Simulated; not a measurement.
# Nb2P2Si, a composed functional: a self-consistent calculation at fixed positions

Program: an electronic-structure code (development build), plane waves with its own PAW datasets. The cell is a crystal's, with a point defect. It was generated, and needn't be a real material.

## Input

Lengths are in Å, energies in eV and positions fractional. Keys for the starting density, mixing and convergence are left out.

```yaml
crystal:
  lattice:
    - [-0.01301, 3.525103, -0.030206]
    - [3.464719, -0.01301, 0.039825]
    - [1.657702, 1.807738, -6.043815]
  atoms:
    - { symbol: Nb, position: [0.98785, 0.004379, 0.004022] }
    - { symbol: Nb, position: [0.793685, 0.269574, 0.486618] }
    - { symbol: P, position: [0.49116, 0.489954, 0.015843] }
    - { symbol: P, position: [0.255602, 0.72984, 0.488997] }
    - { symbol: Si, position: [0.413897, 0.161753, 0.258851] }
kpoints:
  mp_grid: { grid: [5, 5, 3], shift: [0.5, 0.5, 0.0] }
magnetization:
  spin_polarized: false
scf:
  occupations: { method: fermi_dirac }
  lower_state_search: "off"
hamiltonian:
  pseudopotentials: { kind: paw }
  xc: { exchange: { pbe: 0.24, b88: 0.76 }, correlation: pbe }
basis:
  ecutwfc: 420
```

## Result

- Free energy: -11272.6511 eV per cell, -2254.5302 eV per atom (its zero depends on the PAW datasets)
- Energy extrapolated to zero smearing: -11272.6031 eV per cell
- Valence electrons: 40
- k-points at the start of the run: 38
- Spin: not polarised

Electrons near each atom are the smooth valence density's integral over a sphere (radii in Å: Nb 1.40, P 1.39, Si 1.40). The spheres may overlap, only waves up to 11 Å⁻¹ are summed, and the values aren't ionic charges.

| Atom | Electrons |
|---|---|
| Nb 1 | 11.66 |
| Nb 2 | 11.88 |
| P 3 | 5.75 |
| P 4 | 5.63 |
| Si 5 | 5.90 |

Long-wave Fourier components of the smooth valence density, as its integral over the cell times exp(-iG·r), in electrons:

| h k l | d, Å | Re | Im |
|---|---|---|---|
| 0 0 1 | 6.047 | -0.14 | -4.88 |
| 1 0 1 | 3.399 | 3.08 | -3.38 |
| 1 0 0 | 3.369 | 6.05 | 4.83 |
| 0 1 0 | 3.350 | 4.91 | -7.05 |
| 0 1 1 | 3.310 | 4.65 | 4.27 |
| 0 0 2 | 3.023 | 16.1 | 0.81 |
| 1 0 2 | 2.676 | 6.13 | 5.27 |
| 0 1 -1 | 2.657 | 6.50 | 4.58 |
| 1 0 -1 | 2.631 | 2.89 | -4.39 |
| 0 1 2 | 2.598 | 4.00 | -4.08 |
| 1 -1 0 | 2.479 | 0.01 | 0.91 |
| 1 1 1 | 2.462 | 0.60 | 2.17 |
| 1 -1 1 | 2.317 | 10.8 | -0.09 |
| 1 1 0 | 2.284 | 10.2 | -1.20 |

This state isn't known to be the ground state.
